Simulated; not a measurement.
# Be4, PBE: a self-consistent calculation at fixed positions

Program: an electronic-structure code (development build), plane waves with its own PAW datasets. The cell is strained, with displaced atoms. It was generated, and needn't be a real material.

## Input

Lengths are in Å, energies in eV and positions fractional. Keys for the starting density, mixing and convergence are left out.

```yaml
crystal:
  lattice:
    - [3.429895, 1.95454, 0.012064]
    - [-1.171999, 2.004251, 0.020361]
    - [-0.0065, 0.033083, 3.670897]
  atoms:
    - { symbol: Be, position: [0.261409, 0.507264, 0.196579] }
    - { symbol: Be, position: [0.75042, 0.939731, 0.266416] }
    - { symbol: Be, position: [0.300848, 0.029194, 0.732317] }
    - { symbol: Be, position: [0.89345, 0.424304, 0.718808] }
kpoints:
  mp_grid: { grid: [5, 8, 5], shift: [0.5, 0.0, 0.5] }
magnetization:
  spin_polarized: false
scf:
  occupations: { method: fermi_dirac }
  lower_state_search: "off"
hamiltonian:
  pseudopotentials: { kind: paw }
  xc: pbe
basis:
  ecutwfc: 420
```

## Result

- Free energy: -370.1547 eV per cell, -92.5387 eV per atom (its zero depends on the PAW datasets)
- Energy extrapolated to zero smearing: -370.1502 eV per cell
- Valence electrons: 8
- k-points at the start of the run: 101
- Spin: not polarised

Electrons near each atom are the smooth valence density's integral over a sphere (radii in Å: Be 1.31). The spheres may overlap, only waves up to 11 Å⁻¹ are summed, and the values aren't ionic charges.

| Atom | Electrons |
|---|---|
| Be 1 | 2.31 |
| Be 2 | 2.20 |
| Be 3 | 2.38 |
| Be 4 | 2.40 |

Long-wave Fourier components of the smooth valence density, as its integral over the cell times exp(-iG·r), in electrons:

| h k l | d, Å | Re | Im |
|---|---|---|---|
| 1 0 0 | 3.947 | 0.45 | -0.36 |
| 0 0 1 | 3.670 | -0.08 | 0.06 |
| 1 0 1 | 2.696 | 0.12 | 0.04 |
| 1 0 -1 | 2.680 | -0.30 | -0.56 |
| 0 1 0 | 2.321 | -0.02 | -0.07 |
| 1 -1 0 | 2.011 | -0.04 | 0.10 |
| 1 1 0 | 1.991 | -0.10 | 0.00 |
| 0 1 1 | 1.978 | 0.03 | 0.00 |
| 2 0 0 | 1.974 | -0.16 | 0.08 |
| 0 1 -1 | 1.947 | -0.06 | 0.01 |
| 0 0 2 | 1.835 | 0.08 | 0.03 |
| 1 -1 -1 | 1.773 | 0.16 | -0.11 |
| 1 1 1 | 1.764 | -0.18 | 0.00 |
| 1 -1 1 | 1.755 | -0.20 | 0.09 |

This state isn't known to be the ground state.
